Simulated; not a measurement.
# BCeRh3, PBE: a self-consistent calculation at fixed positions

Program: an electronic-structure code (development build), plane waves with its own PAW datasets. The cell is strained, with displaced atoms. It was generated, and needn't be a real material.

## Input

Lengths are in Å, energies in eV and positions fractional. Keys for the starting density, mixing and convergence are left out.

```yaml
crystal:
  lattice:
    - [4.324312, -0.036082, 0.083955]
    - [-0.036082, 4.261083, 0.046679]
    - [0.083955, 0.046679, 4.192546]
  atoms:
    - { symbol: B, position: [0.494829, 0.491272, 0.452513] }
    - { symbol: Ce, position: [0.001902, 0.942674, 0.027592] }
    - { symbol: Rh, position: [0.007567, 0.425465, 0.522106] }
    - { symbol: Rh, position: [0.473104, 0.99326, 0.488747] }
    - { symbol: Rh, position: [0.496684, 0.516622, 0.010215] }
kpoints:
  mp_grid: { grid: [4, 4, 4], shift: [0.0, 0.5, 0.0] }
magnetization:
  spin_polarized: false
scf:
  occupations: { method: fermi_dirac }
  lower_state_search: "off"
hamiltonian:
  pseudopotentials: { kind: paw }
  xc: pbe
basis:
  ecutwfc: 420
```

## Result

- Free energy: -25943.3198 eV per cell, -5188.6640 eV per atom (its zero depends on the PAW datasets)
- Energy extrapolated to zero smearing: -25943.2598 eV per cell
- Valence electrons: 66
- k-points at the start of the run: 32
- Spin: not polarised

Electrons near each atom are the smooth valence density's integral over a sphere (radii in Å: B 1.15, Ce 1.40, Rh 1.40). The spheres may overlap, only waves up to 11 Å⁻¹ are summed, and the values aren't ionic charges.

| Atom | Electrons |
|---|---|
| B 1 | 3.42 |
| Ce 2 | 9.46 |
| Rh 3 | 16.40 |
| Rh 4 | 16.45 |
| Rh 5 | 16.58 |

Long-wave Fourier components of the smooth valence density, as its integral over the cell times exp(-iG·r), in electrons:

| h k l | d, Å | Re | Im |
|---|---|---|---|
| 1 0 0 | 4.321 | -8.00 | -3.36 |
| 0 1 0 | 4.260 | -7.13 | -1.64 |
| 0 0 1 | 4.189 | -8.05 | -1.81 |
| 1 0 1 | 3.069 | -5.11 | 4.74 |
| 1 -1 0 | 3.061 | -3.73 | 3.64 |
| 0 1 1 | 3.021 | -5.37 | 5.47 |
| 1 1 0 | 3.007 | -4.00 | -5.89 |
| 0 1 -1 | 2.954 | -7.41 | 8.67 |
| 1 0 -1 | 2.950 | -4.96 | -0.52 |
| 1 1 1 | 2.495 | 28.2 | 3.75 |
| 1 -1 1 | 2.485 | 26.3 | -5.02 |
| 1 -1 -1 | 2.457 | 27.6 | -1.33 |
| 1 1 -1 | 2.394 | 25.7 | 7.12 |
| 2 0 0 | 2.161 | 24.6 | 2.05 |

This state isn't known to be the ground state.
